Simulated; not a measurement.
# Hf2Fe2Cl12, RPBE +U: a self-consistent calculation at fixed positions

Program: an electronic-structure code (development build), plane waves with its own PAW datasets. The cell is a known structure type with other elements put in, then strained and with its atoms displaced. It was generated, and needn't be a real material.

## Input

Lengths are in Å, energies in eV and positions fractional. Keys for the starting density, mixing and convergence are left out.

```yaml
crystal:
  lattice:
    - [3.08696, 5.325813, 0.012483]
    - [-3.096955, 5.331584, -0.016278]
    - [0.053953, -0.004111, 11.575509]
  atoms:
    - { symbol: Hf, position: [0.641562, 0.680877, 0.75479] }
    - { symbol: Hf, position: [0.347428, 0.314264, 0.248258] }
    - { symbol: Fe, position: [0.003321, 0.01116, 0.757759] }
    - { symbol: Fe, position: [0.992878, 0.009323, 0.251551] }
    - { symbol: Cl, position: [0.316997, 0.989498, 0.625011] }
    - { symbol: Cl, position: [0.67608, 0.347749, 0.629273] }
    - { symbol: Cl, position: [0.97258, 0.676102, 0.61891] }
    - { symbol: Cl, position: [0.676925, 0.996057, 0.872127] }
    - { symbol: Cl, position: [0.993476, 0.32124, 0.866338] }
    - { symbol: Cl, position: [0.346042, 0.677207, 0.866273] }
    - { symbol: Cl, position: [0.659092, 0.027896, 0.371315] }
    - { symbol: Cl, position: [0.332687, 0.663082, 0.365231] }
    - { symbol: Cl, position: [0.044251, 0.29971, 0.368144] }
    - { symbol: Cl, position: [0.299249, 0.006277, 0.135625] }
    - { symbol: Cl, position: [0.020524, 0.673066, 0.134553] }
    - { symbol: Cl, position: [0.652067, 0.325364, 0.133239] }
kpoints:
  mp_grid: { grid: [4, 4, 2], shift: [0.5, 0.0, 0.0] }
magnetization:
  spin_polarized: false
scf:
  occupations: { method: methfessel_paxton, width: 0.0233 }
  lower_state_search: "off"
hamiltonian:
  pseudopotentials: { kind: paw }
  xc: rpbe
  hubbard:
    projectors: all-electron-ortho-atomic
    sites: [{ species: Fe, l: d, u_eff: 1.29 }]
basis:
  ecutwfc: 420
```

## Result

- Free energy: -53454.9981 eV per cell, -3340.9374 eV per atom (its zero depends on the PAW datasets)
- Energy extrapolated to zero smearing: -53454.9981 eV per cell
- Valence electrons: 168
- k-points at the start of the run: 16
- Spin: not polarised

Electrons near each atom are the smooth valence density's integral over a sphere (radii in Å: Hf 1.40, Fe 1.40, Cl 1.28). The spheres may overlap, only waves up to 11 Å⁻¹ are summed, and the values aren't ionic charges.

| Atom | Electrons |
|---|---|
| Hf 1 | 24.03 |
| Hf 2 | 24.13 |
| Fe 3 | 15.38 |
| Fe 4 | 15.49 |
| Cl 5 | 6.25 |
| Cl 6 | 6.26 |
| Cl 7 | 6.22 |
| Cl 8 | 6.27 |
| Cl 9 | 6.29 |
| Cl 10 | 6.37 |
| Cl 11 | 6.31 |
| Cl 12 | 6.25 |
| Cl 13 | 6.32 |
| Cl 14 | 6.31 |
| Cl 15 | 6.27 |
| Cl 16 | 6.32 |

Eigenvalues of the Hubbard occupation matrices (for one spin):

- Fe 3 3d: 0.19 0.22 0.98 0.98 0.99
- Fe 4 3d: 0.20 0.23 0.98 0.98 0.99

Long-wave Fourier components of the smooth valence density, as its integral over the cell times exp(-iG·r), in electrons:

| h k l | d, Å | Re | Im |
|---|---|---|---|
| 0 0 1 | 11.575 | 0.66 | -0.92 |
| 0 0 2 | 5.788 | -78.8 | 2.44 |
| 0 1 0 | 5.353 | 11.8 | -2.92 |
| 1 0 0 | 5.344 | 2.29 | -2.28 |
| 1 1 0 | 5.329 | 9.56 | -3.64 |
| 0 1 -1 | 4.874 | 41.2 | 1.69 |
| 1 0 1 | 4.866 | -37.0 | -0.58 |
| 0 1 1 | 4.843 | -40.2 | -0.74 |
| 1 1 -1 | 4.842 | -40.2 | -1.22 |
| 1 1 1 | 4.839 | 43.2 | 1.20 |
| 1 0 -1 | 4.838 | 36.8 | 1.44 |
| 0 1 -2 | 3.946 | -9.35 | 0.05 |
| 1 0 2 | 3.942 | -2.24 | 0.82 |
| 1 1 -2 | 3.921 | -8.52 | 2.70 |

This state isn't known to be the ground state.
